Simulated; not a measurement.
# ZnI2, LDA: a self-consistent calculation at fixed positions

Program: an electronic-structure code (development build), plane waves with its own PAW datasets. The cell is a known structure type with other elements put in, then strained and with its atoms displaced. It was generated, and needn't be a real material.

## Input

Lengths are in Å, energies in eV and positions fractional. Keys for the starting density, mixing and convergence are left out.

```yaml
crystal:
  lattice:
    - [4.054089, 0.078859, -0.021116]
    - [-1.958751, 3.473508, 0.013629]
    - [-0.035092, 0.005893, 6.914488]
  atoms:
    - { symbol: Zn, position: [0.052295, 0.984204, 0.975446] }
    - { symbol: I, position: [0.306016, 0.699559, 0.272516] }
    - { symbol: I, position: [0.66496, 0.332162, 0.751178] }
kpoints:
  mp_grid: { grid: [5, 5, 3], shift: [0.5, 0.0, 0.0] }
magnetization:
  spin_polarized: false
scf:
  occupations: { method: cold, width: 0.0939 }
  lower_state_search: "off"
hamiltonian:
  pseudopotentials: { kind: paw }
  xc: lda
basis:
  ecutwfc: 420
```

## Result

- Free energy: -17958.9527 eV per cell, -5986.3176 eV per atom (its zero depends on the PAW datasets)
- Energy extrapolated to zero smearing: -17958.9527 eV per cell
- Valence electrons: 46
- k-points at the start of the run: 38
- Spin: not polarised

Electrons near each atom are the smooth valence density's integral over a sphere (radii in Å: Zn 1.40, I 1.40). The spheres may overlap, only waves up to 11 Å⁻¹ are summed, and the values aren't ionic charges.

| Atom | Electrons |
|---|---|
| Zn 1 | 10.94 |
| I 2 | 15.05 |
| I 3 | 15.07 |

Long-wave Fourier components of the smooth valence density, as the integral over the cell of the density times exp(-iG·r), in electrons:

| h k l | d, Å | Re | Im |
|---|---|---|---|
| 0 0 1 | 6.914 | 8.81 | 1.72 |
| 1 0 0 | 3.570 | -1.24 | -3.84 |
| 0 1 0 | 3.511 | -0.19 | 1.82 |
| 0 0 2 | 3.457 | -13.6 | 6.08 |
| 1 -1 0 | 3.452 | -6.33 | -6.54 |
| 1 0 -1 | 3.183 | 27.1 | -0.78 |
| 1 0 1 | 3.162 | -9.99 | -1.82 |
| 0 1 1 | 3.133 | 27.6 | -1.24 |
| 0 1 -1 | 3.128 | -10.0 | 0.00 |
| 1 -1 -1 | 3.100 | -7.20 | -8.63 |
| 1 -1 1 | 3.076 | 24.5 | -0.36 |
| 1 0 -2 | 2.494 | 11.1 | -3.33 |
| 1 0 2 | 2.474 | 16.5 | -0.68 |
| 0 1 2 | 2.466 | 11.4 | 1.88 |

This state isn't known to be the ground state.
